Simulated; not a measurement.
# SeRb2, r2SCAN: a self-consistent calculation at fixed positions

Program: an electronic-structure code (development build), plane waves with its own PAW datasets. The cell is a known structure type with other elements put in, then strained and with its atoms displaced. It was generated, and needn't be a real material.

## Input

Lengths are in Å, energies in eV and positions fractional. Keys for the starting density, mixing and convergence are left out.

```yaml
crystal:
  lattice:
    - [-0.121507, 4.123873, 4.224054]
    - [4.17753, -0.070815, 4.173362]
    - [4.204875, 4.100526, -0.09816]
  atoms:
    - { symbol: Se, position: [0.054018, 0.984873, 0.991774] }
    - { symbol: Rb, position: [0.261691, 0.25464, 0.225877] }
    - { symbol: Rb, position: [0.759622, 0.661935, 0.852672] }
kpoints:
  mp_grid: { grid: [4, 4, 4], shift: [0.5, 0.0, 0.5] }
magnetization:
  spin_polarized: false
scf:
  occupations: { method: fermi_dirac }
  lower_state_search: "off"
hamiltonian:
  pseudopotentials: { kind: paw }
  xc: r2scan
basis:
  ecutwfc: 500
```

## Result

- Free energy: -12037.6101 eV per cell, -4012.5367 eV per atom (its zero depends on the PAW datasets)
- Energy extrapolated to zero smearing: -12037.6101 eV per cell
- Valence electrons: 34
- k-points at the start of the run: 32
- Spin: not polarised

Electrons near each atom are the smooth valence density's integral over a sphere (radii in Å: Se 1.40, Rb 1.40). The spheres may overlap, only waves up to 11 Å⁻¹ are summed, and the values aren't ionic charges.

| Atom | Electrons |
|---|---|
| Se 1 | 14.96 |
| Rb 2 | 7.46 |
| Rb 3 | 7.46 |

Long-wave Fourier components of the smooth valence density, as the integral over the cell of the density times exp(-iG·r), in electrons:

| h k l | d, Å | Re | Im |
|---|---|---|---|
| 1 0 0 | 4.940 | 13.2 | -4.70 |
| 0 0 1 | 4.904 | 18.8 | -0.47 |
| 0 1 0 | 4.865 | 10.5 | 0.39 |
| 1 1 1 | 4.756 | 12.4 | -2.61 |
| 0 1 1 | 4.249 | 1.51 | 1.76 |
| 1 1 0 | 4.246 | 1.92 | -5.34 |
| 1 0 1 | 4.147 | 2.48 | -0.44 |
| 1 0 -1 | 3.058 | 17.9 | -2.78 |
| 1 -1 0 | 3.002 | 17.4 | -7.14 |
| 0 1 -1 | 2.984 | 16.4 | 3.59 |
| 1 2 1 | 2.952 | 18.5 | 0.61 |
| 2 1 1 | 2.949 | 17.3 | -6.41 |
| 1 1 2 | 2.935 | 17.4 | -3.62 |
| 1 -1 -1 | 2.595 | 9.32 | -4.60 |

This state isn't known to be the ground state.
